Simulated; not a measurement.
# Cr4In2Ge4, r2SCAN: a self-consistent calculation at fixed positions

Program: an electronic-structure code (development build), plane waves with its own PAW datasets. The cell is a known structure type with other elements put in, then strained and with its atoms displaced. It was generated, and needn't be a real material.

## Input

Lengths are in Å, energies in eV and positions fractional. Keys for the starting density, mixing and convergence are left out.

```yaml
crystal:
  lattice:
    - [6.397055, -0.085645, -0.031929]
    - [-0.085645, 6.46363, -0.051791]
    - [-0.018319, -0.029715, 3.588863]
  atoms:
    - { symbol: Cr, position: [0.14734, 0.693982, 0.529807] }
    - { symbol: Cr, position: [0.346616, 0.207272, 0.512495] }
    - { symbol: Cr, position: [0.823393, 0.311723, 0.446402] }
    - { symbol: Cr, position: [0.670842, 0.800463, 0.512319] }
    - { symbol: In, position: [0.007906, 0.018465, 0.968638] }
    - { symbol: In, position: [0.536572, 0.491234, 0.950099] }
    - { symbol: Ge, position: [0.388877, 0.862633, 0.050025] }
    - { symbol: Ge, position: [0.087236, 0.395114, 0.989617] }
    - { symbol: Ge, position: [0.618204, 0.11959, 0.009132] }
    - { symbol: Ge, position: [0.862687, 0.63892, 0.998949] }
kpoints:
  mp_grid: { grid: [3, 3, 5], shift: [0.5, 0.0, 0.5] }
magnetization:
  spin_polarized: false
scf:
  occupations: { method: fermi_dirac }
  lower_state_search: "off"
hamiltonian:
  pseudopotentials: { kind: paw }
  xc: r2scan
basis:
  ecutwfc: 500
```

## Result

- Free energy: -41956.4936 eV per cell, -4195.6494 eV per atom (its zero depends on the PAW datasets)
- Energy extrapolated to zero smearing: -41956.3306 eV per cell
- Valence electrons: 138
- k-points at the start of the run: 23
- Spin: not polarised

Electrons near each atom are the smooth valence density's integral over a sphere (radii in Å: Cr 1.40, In 1.40, Ge 1.40). The spheres may overlap, only waves up to 11 Å⁻¹ are summed, and the values aren't ionic charges.

| Atom | Electrons |
|---|---|
| Cr 1 | 13.43 |
| Cr 2 | 13.26 |
| Cr 3 | 13.57 |
| Cr 4 | 13.56 |
| In 5 | 11.79 |
| In 6 | 11.94 |
| Ge 7 | 13.49 |
| Ge 8 | 13.58 |
| Ge 9 | 13.67 |
| Ge 10 | 13.88 |

Long-wave Fourier components of the smooth valence density, as its integral over the cell times exp(-iG·r), in electrons:

| h k l | d, Å | Re | Im |
|---|---|---|---|
| 0 1 0 | 6.461 | -2.60 | 1.00 |
| 1 0 0 | 6.395 | 0.28 | 7.44 |
| 1 -1 0 | 4.607 | -13.1 | -3.93 |
| 1 1 0 | 4.486 | -12.9 | -1.75 |
| 0 0 1 | 3.588 | 17.6 | 1.37 |
| 0 2 0 | 3.231 | -15.4 | 0.13 |
| 2 0 0 | 3.197 | 3.35 | -4.11 |
| 0 1 -1 | 3.159 | 2.66 | 3.14 |
| 1 0 -1 | 3.143 | -1.45 | 1.78 |
| 1 0 1 | 3.116 | 3.70 | 4.57 |
| 0 1 1 | 3.115 | -1.58 | -2.53 |
| 1 -2 0 | 2.915 | -2.43 | 1.34 |
| 2 -1 0 | 2.897 | -4.04 | 5.75 |
| 1 2 0 | 2.853 | 7.53 | -1.72 |

This state isn't known to be the ground state.
